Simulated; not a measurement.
# Mn2FeCu, PBE: a self-consistent calculation at fixed positions

Program: an electronic-structure code (development build), plane waves with its own PAW datasets. The cell is a known structure type with other elements put in, at an estimated volume, with no exact symmetry. It was generated, and needn't be a real material.

## Input

Lengths are in Å, energies in eV and positions fractional. Keys for the starting density, mixing and convergence are left out.

```yaml
crystal:
  lattice:
    - [3.8359997, 0.10545136, -0.02295624]
    - [0.04642984, 3.842921, 0.21545223]
    - [0.14539322, 0.06452802, 3.74113428]
  atoms:
    - { symbol: Mn, position: [0.99853608, 0.001292888, 0.008730291], spin: 3.51, spin_axis: [0.10654, -0.99189, -0.06928] }
    - { symbol: Fe, position: [0.99448768, 0.492391183, 0.486081108], spin: 3.12, spin_axis: [-0.05954, 0.91432, -0.4006] }
    - { symbol: Cu, position: [0.4984063, 0.997811668, 0.500299573] }
    - { symbol: Mn, position: [0.489493437, 0.488173415, 0.99674571], spin: 3.51, spin_axis: [-0.56047, -0.18577, 0.80707] }
kpoints:
  mp_grid: { grid: [5, 5, 5], shift: [0.5, 0.0, 0.0] }
magnetization:
  noncollinear: true
  spin_orbit: false
scf:
  occupations: { method: methfessel_paxton, width: 0.0293 }
hamiltonian:
  pseudopotentials: { kind: paw }
  xc: pbe
basis:
  ecutwfc: 420
```

## Result

The moments were held by a constraint that the input above leaves out: spin_locking {"lock_directions": true}.

- Free energy: -18902.0293 eV per cell, -4725.5073 eV per atom (its zero depends on the PAW datasets)
- Energy extrapolated to zero smearing: -18902.0293 eV per cell
- Valence electrons: 65
- k-points at the start of the run: 125
- Spin: spinor wavefunctions
- Total spin moment of the cell: about (-1.5, -1.7, 1.4) μB

Electrons near each atom are the smooth valence density's integral over a sphere (radii in Å: Mn 1.40, Fe 1.40, Cu 1.40). The spheres may overlap, only waves up to 11 Å⁻¹ are summed, and the values aren't ionic charges. The spin moments are the program's own, under a smooth weight round each atom that overlaps its neighbours', so an atom can show some of a neighbour's spin and they needn't add up to the total.

| Atom | Electrons | Spin moment (x, y, z), μB |
|---|---|---|
| Mn 1 | 14.40 | 0.31, -2.91, -0.19 |
| Fe 2 | 15.55 | -0.14, 1.97, -0.86 |
| Cu 3 | 18.70 | -0.03, -0.06, 0.04 |
| Mn 4 | 14.40 | -1.61, -0.55, 2.32 |

Long-wave Fourier components of the smooth valence density, as its integral over the cell times exp(-iG·r), in electrons:

| h k l | d, Å | Re | Im |
|---|---|---|---|
| 0 1 0 | 3.836 | 3.16 | -1.38 |
| 1 0 0 | 3.833 | -3.14 | -0.39 |
| 0 0 1 | 3.733 | -5.22 | -1.49 |
| 0 1 1 | 2.778 | -3.22 | -0.25 |
| 1 1 0 | 2.763 | -5.26 | 0.16 |
| 1 0 1 | 2.716 | 3.25 | -2.49 |
| 1 -1 0 | 2.663 | -5.17 | 0.28 |
| 1 0 -1 | 2.634 | 3.15 | 0.90 |
| 0 1 -1 | 2.583 | -3.14 | -0.70 |
| 1 1 1 | 2.304 | 38.8 | 2.78 |
| 1 -1 -1 | 2.198 | 37.5 | -0.58 |
| 1 1 -1 | 2.146 | 36.7 | 1.66 |
| 1 -1 1 | 2.139 | 36.7 | 0.39 |
| 0 2 0 | 1.918 | 33.1 | 2.01 |
